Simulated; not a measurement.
# Mn2As2ZnAu, a composed functional: a self-consistent calculation at fixed positions

Program: an electronic-structure code (development build), plane waves with its own PAW datasets. The cell is a crystal's, with a point defect. It was generated, and needn't be a real material.

## Input

Lengths are in Å, energies in eV and positions fractional. Keys for the starting density, mixing and convergence are left out.

```yaml
crystal:
  lattice:
    - [4.341303, -0.01103, -0.071134]
    - [-2.180203, 3.874619, 0.071413]
    - [-0.114051, 0.066363, 7.001037]
  atoms:
    - { symbol: Mn, position: [0.343343, 0.655473, 0.370551] }
    - { symbol: Mn, position: [0.672407, 0.332354, 0.628704] }
    - { symbol: As, position: [0.340836, 0.670074, 0.771074] }
    - { symbol: As, position: [0.681712, 0.347266, 0.232616] }
    - { symbol: Zn, position: [0.016718, 0.008986, 0.00203] }
    - { symbol: Au, position: [0.057406, 0.937052, 0.589018] }
kpoints:
  mp_grid: { grid: [5, 5, 3], shift: [0.0, 0.0, 0.0] }
magnetization:
  spin_polarized: false
scf:
  occupations: { method: fermi_dirac }
  lower_state_search: "off"
hamiltonian:
  pseudopotentials: { kind: paw }
  xc:
    exchange: { pbe: { weight: 1.0, kappa: 1.193, mu: 0.2587 } }
    correlation: { pbe: { weight: 1.0, beta: 0.046 } }
basis:
  ecutwfc: 420
```

## Result

- Free energy: -34195.0078 eV per cell, -5699.1680 eV per atom (its zero depends on the PAW datasets)
- Energy extrapolated to zero smearing: -34194.8209 eV per cell
- Valence electrons: 91
- k-points at the start of the run: 38
- Spin: not polarised

Electrons near each atom are the smooth valence density's integral over a sphere (radii in Å: Mn 1.40, As 1.40, Zn 1.40, Au 1.40). The spheres may overlap, only waves up to 11 Å⁻¹ are summed, and the values aren't ionic charges.

| Atom | Electrons |
|---|---|
| Mn 1 | 14.13 |
| Mn 2 | 14.56 |
| As 3 | 14.07 |
| As 4 | 13.87 |
| Zn 5 | 10.89 |
| Au 6 | 18.11 |

Long-wave Fourier components of the smooth valence density, as its integral over the cell times exp(-iG·r), in electrons:

| h k l | d, Å | Re | Im |
|---|---|---|---|
| 0 0 1 | 6.997 | -19.4 | 8.88 |
| 0 1 0 | 3.869 | -2.32 | 5.01 |
| 1 -1 0 | 3.792 | -2.55 | -8.88 |
| 1 0 0 | 3.777 | -0.65 | -4.47 |
| 0 0 2 | 3.499 | -7.60 | -11.6 |
| 0 1 1 | 3.413 | -1.57 | 3.69 |
| 1 -1 -1 | 3.388 | 6.45 | 2.81 |
| 0 1 -1 | 3.359 | 12.7 | -11.7 |
| 1 0 -1 | 3.351 | -2.03 | -3.27 |
| 1 0 1 | 3.298 | 12.5 | 7.83 |
| 1 -1 1 | 3.283 | 6.97 | 10.5 |
| 1 -1 -2 | 2.621 | 46.9 | 1.94 |
| 0 1 2 | 2.619 | 5.41 | -8.46 |
| 1 0 -2 | 2.592 | 3.92 | 6.91 |

This state isn't known to be the ground state.
